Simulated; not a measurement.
# Eu4As4Ag4, PBE: a self-consistent calculation at fixed positions

Program: an electronic-structure code (development build), plane waves with its own PAW datasets. The cell is strained, with displaced atoms. It was generated, and needn't be a real material.

## Input

Lengths are in Å, energies in eV and positions fractional. Keys for the starting density, mixing and convergence are left out.

```yaml
crystal:
  lattice:
    - [6.787651, 3.911006, 0.047318]
    - [-2.271367, 3.926277, -0.036268]
    - [0.075026, -0.031863, 8.108088]
  atoms:
    - { symbol: Eu, position: [0.016814, 0.022004, 0.021118] }
    - { symbol: Eu, position: [0.48943, 0.478856, 0.010395] }
    - { symbol: Eu, position: [0.028013, 0.980483, 0.525215] }
    - { symbol: Eu, position: [0.498983, 0.477117, 0.533578] }
    - { symbol: As, position: [0.13212, 0.46812, 0.279452] }
    - { symbol: As, position: [0.697113, 0.021513, 0.217231] }
    - { symbol: As, position: [0.326471, 0.926333, 0.754223] }
    - { symbol: As, position: [0.80711, 0.452026, 0.786059] }
    - { symbol: Ag, position: [0.185992, 0.459275, 0.721208] }
    - { symbol: Ag, position: [0.679258, 0.952928, 0.75732] }
    - { symbol: Ag, position: [0.320992, 0.043687, 0.264449] }
    - { symbol: Ag, position: [0.829471, 0.496603, 0.259604] }
kpoints:
  mp_grid: { grid: [3, 4, 3], shift: [0.0, 0.5, 0.5] }
magnetization:
  spin_polarized: false
scf:
  occupations: { method: fermi_dirac }
  lower_state_search: "off"
hamiltonian:
  pseudopotentials: { kind: paw }
  xc: pbe
basis:
  ecutwfc: 420
```

## Result

- Free energy: -84833.2437 eV per cell, -7069.4370 eV per atom (its zero depends on the PAW datasets)
- Energy extrapolated to zero smearing: -84831.4626 eV per cell
- Valence electrons: 204
- k-points at the start of the run: 18
- Spin: not polarised

Electrons near each atom are the smooth valence density's integral over a sphere (radii in Å: Eu 1.40, As 1.40, Ag 1.40). The spheres may overlap, only waves up to 11 Å⁻¹ are summed, and the values aren't ionic charges.

| Atom | Electrons |
|---|---|
| Eu 1 | 14.74 |
| Eu 2 | 14.71 |
| Eu 3 | 14.76 |
| Eu 4 | 14.74 |
| As 5 | 14.25 |
| As 6 | 14.11 |
| As 7 | 14.22 |
| As 8 | 14.13 |
| Ag 9 | 18.26 |
| Ag 10 | 18.22 |
| Ag 11 | 18.15 |
| Ag 12 | 18.31 |

Long-wave Fourier components of the smooth valence density, as its integral over the cell times exp(-iG·r), in electrons:

| h k l | d, Å | Re | Im |
|---|---|---|---|
| 0 0 1 | 8.107 | -0.90 | 2.58 |
| 1 0 0 | 7.833 | 3.22 | -2.53 |
| 1 0 1 | 5.668 | -0.95 | 1.56 |
| 1 0 -1 | 5.600 | -5.18 | 20.3 |
| 0 1 0 | 4.535 | -1.31 | -10.0 |
| 0 0 2 | 4.053 | -57.2 | -7.53 |
| 0 1 -1 | 3.985 | 15.8 | -0.92 |
| 0 1 1 | 3.931 | -5.96 | -3.57 |
| 1 -1 0 | 3.928 | 4.11 | 0.77 |
| 1 1 0 | 3.922 | -1.91 | -6.11 |
| 2 0 0 | 3.917 | -16.8 | -4.63 |
| 1 0 2 | 3.618 | -4.83 | -3.08 |
| 1 0 -2 | 3.582 | 0.91 | -8.10 |
| 1 -1 1 | 3.563 | -18.4 | 4.47 |

This state isn't known to be the ground state.
